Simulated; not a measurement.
# Sr2Ga2H2Si2Re, RPBE: a self-consistent calculation at fixed positions

Program: an electronic-structure code (development build), plane waves with its own PAW datasets. The cell is a crystal's, with a point defect. It was generated, and needn't be a real material.

## Input

Lengths are in Å, energies in eV and positions fractional. Keys for the starting density, mixing and convergence are left out.

```yaml
crystal:
  lattice:
    - [2.045749, 3.670807, -4.998408]
    - [-2.08551, 3.69307, -0.000502]
    - [2.084536, 3.691814, 5.029875]
  atoms:
    - { symbol: Sr, position: [0.983579, 0.044516, 0.984995] }
    - { symbol: Sr, position: [0.505148, 0.983797, 0.508084] }
    - { symbol: Ga, position: [0.052155, 0.684787, 0.611217] }
    - { symbol: Ga, position: [0.565543, 0.68152, 0.103765] }
    - { symbol: H, position: [0.374553, 0.675576, 0.274809] }
    - { symbol: H, position: [0.891254, 0.652211, 0.788727] }
    - { symbol: Si, position: [0.447, 0.352041, 0.868808] }
    - { symbol: Si, position: [0.945783, 0.313708, 0.390194] }
    - { symbol: Re, position: [0.688712, 0.041181, 0.187919] }
kpoints:
  mp_grid: { grid: [3, 5, 3], shift: [0.0, 0.5, 0.5] }
magnetization:
  spin_polarized: false
scf:
  occupations: { method: gaussian, width: 0.0255 }
  lower_state_search: "off"
hamiltonian:
  pseudopotentials: { kind: paw }
  xc: rpbe
basis:
  ecutwfc: 420
```

## Result

- Free energy: -26865.2839 eV per cell, -2985.0315 eV per atom (its zero depends on the PAW datasets)
- Energy extrapolated to zero smearing: -26865.2834 eV per cell
- Valence electrons: 71
- k-points at the start of the run: 23
- Spin: not polarised

Electrons near each atom are the smooth valence density's integral over a sphere (radii in Å: Sr 1.40, Ga 1.40, H 0.66, Si 1.40, Re 1.40). The spheres may overlap, only waves up to 11 Å⁻¹ are summed, and the values aren't ionic charges.

| Atom | Electrons |
|---|---|
| Sr 1 | 8.31 |
| Sr 2 | 8.26 |
| Ga 3 | 12.31 |
| Ga 4 | 13.04 |
| H 5 | 0.67 |
| H 6 | 0.71 |
| Si 7 | 4.06 |
| Si 8 | 3.46 |
| Re 9 | 14.64 |

Long-wave Fourier components of the smooth valence density, as its integral over the cell times exp(-iG·r), in electrons:

| h k l | d, Å | Re | Im |
|---|---|---|---|
| 0 0 1 | 5.882 | 5.00 | -10.1 |
| 1 0 0 | 5.833 | -4.47 | 13.7 |
| 1 0 -1 | 5.014 | -22.1 | -5.37 |
| 1 1 0 | 3.906 | -1.56 | 8.80 |
| 0 1 1 | 3.905 | 0.50 | -11.8 |
| 1 1 1 | 3.687 | 5.93 | -10.0 |
| 0 1 0 | 3.626 | 10.2 | 13.0 |
| 1 0 1 | 3.608 | 5.93 | 23.5 |
| 1 0 -2 | 3.043 | -4.33 | -7.41 |
| 2 0 -1 | 3.023 | 2.99 | -9.41 |
| 0 1 2 | 2.976 | 18.5 | 3.50 |
| 2 1 0 | 2.965 | 6.56 | 10.0 |
| 1 1 -1 | 2.945 | 14.6 | -9.23 |
| 0 0 2 | 2.941 | 5.81 | -20.4 |

This state isn't known to be the ground state.
